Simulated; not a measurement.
# Cd4Br4S4Cu4, PBE: a self-consistent calculation at fixed positions

Program: an electronic-structure code (development build), plane waves with its own PAW datasets. The cell is a known structure type with other elements put in, then strained and with its atoms displaced. It was generated, and needn't be a real material.

## Input

Lengths are in Å, energies in eV and positions fractional. Keys for the starting density, mixing and convergence are left out.

```yaml
crystal:
  lattice:
    - [9.61301, -0.242259, -0.019424]
    - [-0.222286, 8.823226, -0.06405]
    - [-0.00803, -0.028859, 4.142515]
  atoms:
    - { symbol: Cd, position: [0.252109, 0.219504, 0.503425] }
    - { symbol: Cd, position: [0.7454, 0.771266, 0.489137] }
    - { symbol: Br, position: [0.25824, 0.980369, 0.987277] }
    - { symbol: Br, position: [0.747789, 0.022249, 0.99734] }
    - { symbol: Cd, position: [0.503443, 0.491681, 0.49451] }
    - { symbol: Cd, position: [0.993722, 0.500042, 0.49641] }
    - { symbol: S, position: [0.492003, 0.245744, 0.504461] }
    - { symbol: S, position: [0.521247, 0.756852, 0.510514] }
    - { symbol: S, position: [0.990148, 0.761451, 0.493559] }
    - { symbol: S, position: [0.006117, 0.252144, 0.498951] }
    - { symbol: Br, position: [0.252131, 0.532546, 0.008846] }
    - { symbol: Br, position: [0.749753, 0.471619, 0.982001] }
    - { symbol: Cu, position: [0.579931, 0.209428, 0.015] }
    - { symbol: Cu, position: [0.423811, 0.796159, 0.997709] }
    - { symbol: Cu, position: [0.071762, 0.797206, 0.005108] }
    - { symbol: Cu, position: [0.918116, 0.201905, 0.021272] }
kpoints:
  mp_grid: { grid: [2, 2, 4], shift: [0.5, 0.0, 0.0] }
magnetization:
  spin_polarized: false
scf:
  occupations: { method: gaussian, width: 0.0493 }
  lower_state_search: "off"
hamiltonian:
  pseudopotentials: { kind: paw }
  xc: pbe
basis:
  ecutwfc: 420
```

## Result

- Free energy: -74264.5293 eV per cell, -4641.5331 eV per atom (its zero depends on the PAW datasets)
- Energy extrapolated to zero smearing: -74264.5293 eV per cell
- Valence electrons: 208
- k-points at the start of the run: 8
- Spin: not polarised

Electrons near each atom are the smooth valence density's integral over a sphere (radii in Å: Cd 1.40, Br 1.40, S 1.32, Cu 1.40). The spheres may overlap, only waves up to 11 Å⁻¹ are summed, and the values aren't ionic charges.

| Atom | Electrons |
|---|---|
| Cd 1 | 18.82 |
| Cd 2 | 19.00 |
| Br 3 | 6.20 |
| Br 4 | 6.26 |
| Cd 5 | 18.99 |
| Cd 6 | 18.97 |
| S 7 | 5.71 |
| S 8 | 5.69 |
| S 9 | 5.61 |
| S 10 | 5.65 |
| Br 11 | 6.07 |
| Br 12 | 6.08 |
| Cu 13 | 18.65 |
| Cu 14 | 18.59 |
| Cu 15 | 18.68 |
| Cu 16 | 18.77 |

Long-wave Fourier components of the smooth valence density, as its integral over the cell times exp(-iG·r), in electrons:

| h k l | d, Å | Re | Im |
|---|---|---|---|
| 1 0 0 | 9.604 | -1.17 | 3.17 |
| 0 1 0 | 8.814 | -10.1 | -0.90 |
| 1 -1 0 | 6.663 | 1.74 | -3.06 |
| 1 1 0 | 6.337 | -0.94 | -0.79 |
| 2 0 0 | 4.802 | 35.5 | 0.84 |
| 0 2 0 | 4.407 | -52.9 | 1.20 |
| 2 -1 0 | 4.309 | -27.7 | -0.62 |
| 0 0 1 | 4.142 | 3.42 | -4.81 |
| 2 1 0 | 4.130 | -24.6 | 1.43 |
| 1 -2 0 | 4.084 | -4.21 | 0.74 |
| 1 2 0 | 3.931 | 6.45 | -3.21 |
| 1 0 -1 | 3.810 | -2.27 | 1.37 |
| 1 0 1 | 3.797 | 2.92 | -1.68 |
| 0 1 -1 | 3.770 | 44.8 | 0.97 |

This state isn't known to be the ground state.
